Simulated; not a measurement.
# Pb6Y2, a composed functional: a self-consistent calculation at fixed positions

Program: an electronic-structure code (development build), plane waves with its own PAW datasets. The cell is strained, with displaced atoms. It was generated, and needn't be a real material.

## Input

Lengths are in Å, energies in eV and positions fractional. Keys for the starting density, mixing and convergence are left out.

```yaml
crystal:
  lattice:
    - [4.850977, -0.029071, -4.760108]
    - [-0.030196, 4.783335, -0.001125]
    - [4.935297, -0.031321, 4.844427]
  atoms:
    - { symbol: Pb, position: [0.255111, 0.447106, 0.693362] }
    - { symbol: Pb, position: [0.765595, 0.50975, 0.194834] }
    - { symbol: Pb, position: [0.983252, 0.005534, 0.475562] }
    - { symbol: Pb, position: [0.541593, 0.93754, 0.040165] }
    - { symbol: Pb, position: [0.205169, 0.530156, 0.234826] }
    - { symbol: Pb, position: [0.728684, 0.563606, 0.723861] }
    - { symbol: "Y", position: [0.995006, 0.068893, 0.038947] }
    - { symbol: "Y", position: [0.503094, 0.020415, 0.48639] }
kpoints:
  mp_grid: { grid: [3, 4, 3], shift: [0.0, 0.0, 0.0] }
magnetization:
  spin_polarized: false
scf:
  occupations: { method: fermi_dirac, width: 0.0369 }
  lower_state_search: "off"
hamiltonian:
  pseudopotentials: { kind: paw }
  xc: { exchange: b88, correlation: lda }
basis:
  ecutwfc: 420
```

## Result

- Free energy: -80093.9439 eV per cell, -10011.7430 eV per atom (its zero depends on the PAW datasets)
- Energy extrapolated to zero smearing: -80093.9303 eV per cell
- Valence electrons: 106
- k-points at the start of the run: 19
- Spin: not polarised

Electrons near each atom are the smooth valence density's integral over a sphere (radii in Å: Pb 1.40, Y 1.40). The spheres may overlap, only waves up to 11 Å⁻¹ are summed, and the values aren't ionic charges.

| Atom | Electrons |
|---|---|
| Pb 1 | 12.14 |
| Pb 2 | 12.31 |
| Pb 3 | 12.18 |
| Pb 4 | 12.22 |
| Pb 5 | 12.21 |
| Pb 6 | 12.14 |
| Y 7 | 9.00 |
| Y 8 | 8.90 |

Long-wave Fourier components of the smooth valence density, as its integral over the cell times exp(-iG·r), in electrons:

| h k l | d, Å | Re | Im |
|---|---|---|---|
| 0 0 1 | 6.914 | -1.41 | -8.09 |
| 1 0 0 | 6.795 | 2.90 | 5.19 |
| 1 0 1 | 4.892 | -3.81 | 0.29 |
| 1 0 -1 | 4.802 | -4.41 | 12.3 |
| 0 1 0 | 4.783 | -5.69 | 2.71 |
| 0 1 -1 | 3.950 | -2.83 | 7.36 |
| 1 -1 0 | 3.927 | 4.71 | 9.13 |
| 0 1 1 | 3.917 | 0.47 | -1.89 |
| 1 1 0 | 3.896 | -8.02 | -2.22 |
| 0 0 2 | 3.457 | -2.81 | -19.1 |
| 1 -1 1 | 3.442 | -4.72 | 14.3 |
| 1 1 1 | 3.399 | -4.39 | -10.9 |
| 2 0 0 | 3.397 | -4.68 | -6.84 |
| 1 1 -1 | 3.389 | -4.93 | -5.73 |

This state isn't known to be the ground state.
